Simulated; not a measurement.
# O2NCH, a composed functional: a self-consistent calculation at fixed positions

Program: an electronic-structure code (development build), plane waves with its own PAW datasets. The system is an isolated atom, molecule or cluster in a periodic box.

## Input

Lengths are in Å, energies in eV and positions fractional. Keys for the starting density, mixing and convergence are left out.

```yaml
crystal:
  lattice:
    - [9.733944, 0.0, 0.0]
    - [0.0, 9.594478, 0.0]
    - [0.0, 0.0, 10.676304]
  atoms:
    - { symbol: O, position: [0.562468499, 0.573089096, 0.617647903], spin: -1.0 }
    - { symbol: "N", position: [0.478481722, 0.463621626, 0.576876248], spin: 1.0 }
    - { symbol: C, position: [0.499514203, 0.44676577, 0.454941131] }
    - { symbol: O, position: [0.398562709, 0.426910904, 0.382352097] }
    - { symbol: H, position: [0.601437291, 0.433577884, 0.409979813] }
kpoints:
  mp_grid: { grid: [1, 1, 1], shift: [0, 0, 0] }
magnetization:
  spin_polarized: true
scf:
  occupations: { method: fermi_dirac }
hamiltonian:
  pseudopotentials: { kind: paw }
  xc:
    exchange: pbe
    correlation: pbe
    exx: { coeff: 0.34, omega: 0.205 }
basis:
  ecutwfc: 420
```

## Result

- Free energy: -1778.1226 eV per cell, -355.6245 eV per atom (its zero depends on the PAW datasets)
- Energy extrapolated to zero smearing: -1778.1226 eV per cell
- Valence electrons: 22
- k-points at the start of the run: 1
- Spin: collinear
- Total spin moment of the cell: about 0.0 μB

Electrons near each atom are the smooth valence density's integral over a sphere (radii in Å: O 0.95, N 1.02, C 1.06, H 0.66). The spheres may overlap, only waves up to 11 Å⁻¹ are summed, and the values aren't ionic charges. The spin moments are the program's own, from other spheres that don't overlap.

| Atom | Electrons | Spin moment, μB |
|---|---|---|
| O 1 | 5.52 | -0.28 |
| N 2 | 5.24 | 0.18 |
| C 3 | 5.22 | -0.02 |
| O 4 | 5.84 | 0.06 |
| H 5 | 0.84 | 0.01 |

Long-wave Fourier components of the smooth valence density, as its integral over the cell times exp(-iG·r), in electrons:

| h k l | d, Å | Re | Im |
|---|---|---|---|
| 0 0 1 | 10.676 | -17.2 | 0.65 |
| 1 0 0 | 9.734 | -19.2 | -1.55 |
| 0 1 0 | 9.595 | -19.5 | -2.69 |
| 1 0 1 | 7.193 | 11.9 | -0.06 |
| 1 0 -1 | 7.193 | 18.4 | 2.30 |
| 0 1 1 | 7.136 | 11.8 | 1.67 |
| 0 1 -1 | 7.136 | 18.8 | 3.00 |
| 1 1 0 | 6.833 | 14.5 | 3.53 |
| 1 -1 0 | 6.833 | 19.5 | -0.80 |
| 1 1 1 | 5.755 | -6.02 | -1.60 |
| 1 1 -1 | 5.755 | -17.4 | -4.26 |
| 1 -1 1 | 5.755 | -15.3 | 1.85 |
| 1 -1 -1 | 5.755 | -15.2 | 0.04 |
| 0 0 2 | 5.338 | 6.33 | -0.98 |

This state isn't known to be the ground state.
